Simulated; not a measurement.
# LuMn6Ge6, r2SCAN: a self-consistent calculation at fixed positions

Program: an electronic-structure code (development build), plane waves with its own PAW datasets. The cell is strained, with displaced atoms. It was generated, and needn't be a real material.

## Input

Lengths are in Å, energies in eV and positions fractional. Keys for the starting density, mixing and convergence are left out.

```yaml
crystal:
  lattice:
    - [2.634183, 4.500263, -0.033809]
    - [-2.640369, 4.503835, -0.074773]
    - [0.063939, -0.097852, 8.131372]
  atoms:
    - { symbol: Lu, position: [0.986105, 0.987051, 0.021487] }
    - { symbol: Mn, position: [0.551335, 0.469525, 0.290511] }
    - { symbol: Mn, position: [0.465813, 0.010852, 0.265656] }
    - { symbol: Mn, position: [0.965661, 0.491825, 0.239307] }
    - { symbol: Mn, position: [0.024658, 0.471042, 0.739426] }
    - { symbol: Mn, position: [0.522637, 0.024973, 0.760145] }
    - { symbol: Mn, position: [0.538068, 0.488785, 0.75328] }
    - { symbol: Ge, position: [0.327801, 0.334623, 0.50309] }
    - { symbol: Ge, position: [0.667008, 0.696665, 0.459099] }
    - { symbol: Ge, position: [0.291853, 0.31171, 0.04403] }
    - { symbol: Ge, position: [0.676531, 0.635816, 0.015738] }
    - { symbol: Ge, position: [0.992368, 0.023944, 0.373494] }
    - { symbol: Ge, position: [0.047426, 0.942659, 0.669889] }
kpoints:
  mp_grid: { grid: [4, 4, 3], shift: [0.0, 0.0, 0.5] }
magnetization:
  spin_polarized: false
scf:
  occupations: { method: methfessel_paxton, width: 0.1343 }
  lower_state_search: "off"
hamiltonian:
  pseudopotentials: { kind: paw }
  xc: r2scan
basis:
  ecutwfc: 500
```

## Result

- Free energy: -63980.3383 eV per cell, -4921.5645 eV per atom (its zero depends on the PAW datasets)
- Energy extrapolated to zero smearing: -63980.3384 eV per cell
- Valence electrons: 199
- k-points at the start of the run: 26
- Spin: not polarised

Electrons near each atom are the smooth valence density's integral over a sphere (radii in Å: Lu 1.40, Mn 1.40, Ge 1.40). The spheres may overlap, only waves up to 11 Å⁻¹ are summed, and the values aren't ionic charges.

| Atom | Electrons |
|---|---|
| Lu 1 | 22.88 |
| Mn 2 | 15.26 |
| Mn 3 | 15.15 |
| Mn 4 | 15.36 |
| Mn 5 | 14.64 |
| Mn 6 | 14.57 |
| Mn 7 | 14.60 |
| Ge 8 | 13.27 |
| Ge 9 | 13.71 |
| Ge 10 | 13.41 |
| Ge 11 | 13.30 |
| Ge 12 | 13.10 |
| Ge 13 | 13.08 |

Long-wave Fourier components of the smooth valence density, as its integral over the cell times exp(-iG·r), in electrons:

| h k l | d, Å | Re | Im |
|---|---|---|---|
| 0 0 1 | 8.129 | 3.77 | -8.57 |
| 0 1 0 | 4.553 | -3.73 | -6.10 |
| 1 0 0 | 4.548 | -0.41 | 4.84 |
| 1 1 0 | 4.501 | -8.23 | -5.17 |
| 0 0 2 | 4.064 | -16.5 | 0.53 |
| 0 1 -1 | 4.016 | 9.22 | -1.52 |
| 1 1 -1 | 3.978 | 14.1 | -4.88 |
| 1 0 1 | 3.971 | 17.7 | 3.42 |
| 1 0 -1 | 3.967 | 7.30 | 2.02 |
| 0 1 1 | 3.929 | 4.61 | 0.23 |
| 1 1 1 | 3.898 | -6.21 | 3.34 |
| 0 1 -2 | 3.071 | 16.5 | 6.18 |
| 1 1 -2 | 3.053 | 3.53 | 1.17 |
| 1 0 2 | 3.033 | 3.32 | -17.4 |

This state isn't known to be the ground state.
